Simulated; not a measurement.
# LiRhF6, PBE: a self-consistent calculation at fixed positions

Program: an electronic-structure code (development build), plane waves with its own PAW datasets. The cell matches entry 1531406 of the Crystallography Open Database, at 1.045 times its volume per atom.

## Input

Lengths are in Å, energies in eV and positions fractional. Keys for the starting density, mixing and convergence are left out.

```yaml
crystal:
  lattice:
    - [2.547537, 4.41246, 0.0]
    - [-2.547537, 4.41246, 0.0]
    - [0.0, -2.94164, 4.587026]
  atoms:
    - { symbol: Li, position: [0.5, 0.5, 0.5] }
    - { symbol: Rh, position: [0.0, 0.0, 0.0] }
    - { symbol: F, position: [0.2352, 0.8902, 0.7615] }
    - { symbol: F, position: [0.6361, 0.2352, 0.7615] }
    - { symbol: F, position: [0.8902, 0.6361, 0.7615] }
    - { symbol: F, position: [0.7648, 0.1098, 0.2385] }
    - { symbol: F, position: [0.3639, 0.7648, 0.2385] }
    - { symbol: F, position: [0.1098, 0.3639, 0.2385] }
kpoints:
  mp_grid: { grid: [4, 4, 4], shift: [0.0, 0.0, 0.5] }
magnetization:
  spin_polarized: false
scf:
  occupations: { method: fermi_dirac }
  lower_state_search: "off"
hamiltonian:
  pseudopotentials: { kind: paw }
  xc: pbe
basis:
  ecutwfc: 420
```

## Result

- Free energy: -11455.7467 eV per cell, -1431.9683 eV per atom (its zero depends on the PAW datasets)
- Energy extrapolated to zero smearing: -11455.5854 eV per cell
- Valence electrons: 62
- k-points at the start of the run: 12
- Spin: not polarised

Electrons near each atom are the smooth valence density's integral over a sphere (radii in Å: Li 1.40, Rh 1.40, F 0.96). The spheres may overlap, only waves up to 11 Å⁻¹ are summed, and the values aren't ionic charges.

| Atom | Electrons |
|---|---|
| Li 1 | 3.09 |
| Rh 2 | 17.22 |
| F 3 | 6.67 |
| F 4 | 6.67 |
| F 5 | 6.67 |
| F 6 | 6.67 |
| F 7 | 6.67 |
| F 8 | 6.67 |

Long-wave Fourier components of the smooth valence density, as its integral over the cell times exp(-iG·r), in electrons:

| h k l | d, Å | Re | Im |
|---|---|---|---|
| 0 0 1 | 4.587 | 13.8 | 0.00 |
| 0 1 0 | 4.202 | 13.2 | 0.00 |
| 1 1 -1 | 4.202 | 13.2 | 0.00 |
| 1 0 0 | 4.202 | 13.2 | 0.00 |
| 0 1 -1 | 3.714 | 18.7 | 0.00 |
| 1 1 0 | 3.714 | 18.7 | 0.00 |
| 1 0 -1 | 3.714 | 18.7 | 0.00 |
| 0 1 1 | 2.713 | 7.31 | 0.00 |
| 1 0 1 | 2.713 | 7.31 | 0.00 |
| 1 1 -2 | 2.713 | 7.31 | 0.00 |
| 1 2 -1 | 2.547 | -3.07 | 0.00 |
| 1 -1 0 | 2.547 | -3.07 | 0.00 |
| 2 1 -1 | 2.547 | -3.07 | 0.00 |
| 0 1 -2 | 2.335 | 5.15 | 0.00 |

This state isn't known to be the ground state.
